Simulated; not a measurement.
# YGe2Rh2, PBE with spin-orbit coupling: a self-consistent calculation at fixed positions

Program: an electronic-structure code (development build), plane waves with its own PAW datasets. The cell is strained, with displaced atoms. It was generated, and needn't be a real material.

## Input

Lengths are in Å, energies in eV and positions fractional. Keys for the starting density, mixing and convergence are left out.

```yaml
crystal:
  lattice:
    - [0.119947, 4.190711, 0.008702]
    - [4.286453, 0.119947, -0.058677]
    - [2.276185, 2.144505, -5.194862]
  atoms:
    - { symbol: "Y", position: [0.029226, 0.971783, 0.030768] }
    - { symbol: Ge, position: [0.311793, 0.321826, 0.269688] }
    - { symbol: Ge, position: [0.619419, 0.659547, 0.748052] }
    - { symbol: Rh, position: [0.775163, 0.291928, 0.555492], spin: 1, spin_axis: [0.37539, 0.35367, -0.85674] }
    - { symbol: Rh, position: [0.293032, 0.741485, 0.473326], spin: 1, spin_axis: [0.37539, 0.35367, -0.85674] }
kpoints:
  mp_grid: { grid: [5, 5, 4], shift: [0.5, 0.5, 0.0] }
magnetization:
  noncollinear: true
  spin_orbit: true
scf:
  occupations: { method: gaussian, width: 0.2149 }
hamiltonian:
  pseudopotentials: { kind: paw_fr }
  xc: pbe
basis:
  ecutwfc: 420
```

## Result

- Free energy: -25251.8685 eV per cell, -5050.3737 eV per atom (its zero depends on the PAW datasets)
- Energy extrapolated to zero smearing: -25251.8263 eV per cell
- Valence electrons: 73
- k-points at the start of the run: 100
- Spin: spinor wavefunctions, with every site's spin moment under 0.01 μB

Electrons near each atom are the smooth valence density's integral over a sphere (radii in Å: Y 1.40, Ge 1.40, Rh 1.40). The spheres may overlap, only waves up to 11 Å⁻¹ are summed, and the values aren't ionic charges.

| Atom | Electrons |
|---|---|
| Y 1 | 8.78 |
| Ge 2 | 13.46 |
| Ge 3 | 13.38 |
| Rh 4 | 16.54 |
| Rh 5 | 16.48 |

Long-wave Fourier components of the smooth valence density, as its integral over the cell times exp(-iG·r), in electrons:

| h k l | d, Å | Re | Im |
|---|---|---|---|
| 0 0 1 | 5.168 | -21.4 | 1.03 |
| 0 1 1 | 3.994 | -1.36 | -2.19 |
| 0 1 0 | 3.916 | -8.09 | 1.02 |
| 1 0 0 | 3.887 | -7.02 | -3.62 |
| 1 0 1 | 3.873 | -15.7 | -3.67 |
| 1 1 1 | 3.081 | 4.16 | 11.1 |
| 1 -1 0 | 2.911 | 2.99 | 3.44 |
| 0 1 2 | 2.721 | 3.68 | 1.93 |
| 1 0 -1 | 2.667 | 25.3 | 3.42 |
| 1 1 2 | 2.666 | 23.4 | -8.32 |
| 1 0 2 | 2.653 | 23.6 | -4.43 |
| 0 1 -1 | 2.648 | 18.3 | 3.52 |
| 1 1 0 | 2.628 | 14.7 | -8.15 |
| 0 0 2 | 2.584 | 2.34 | -2.56 |

This state isn't known to be the ground state.
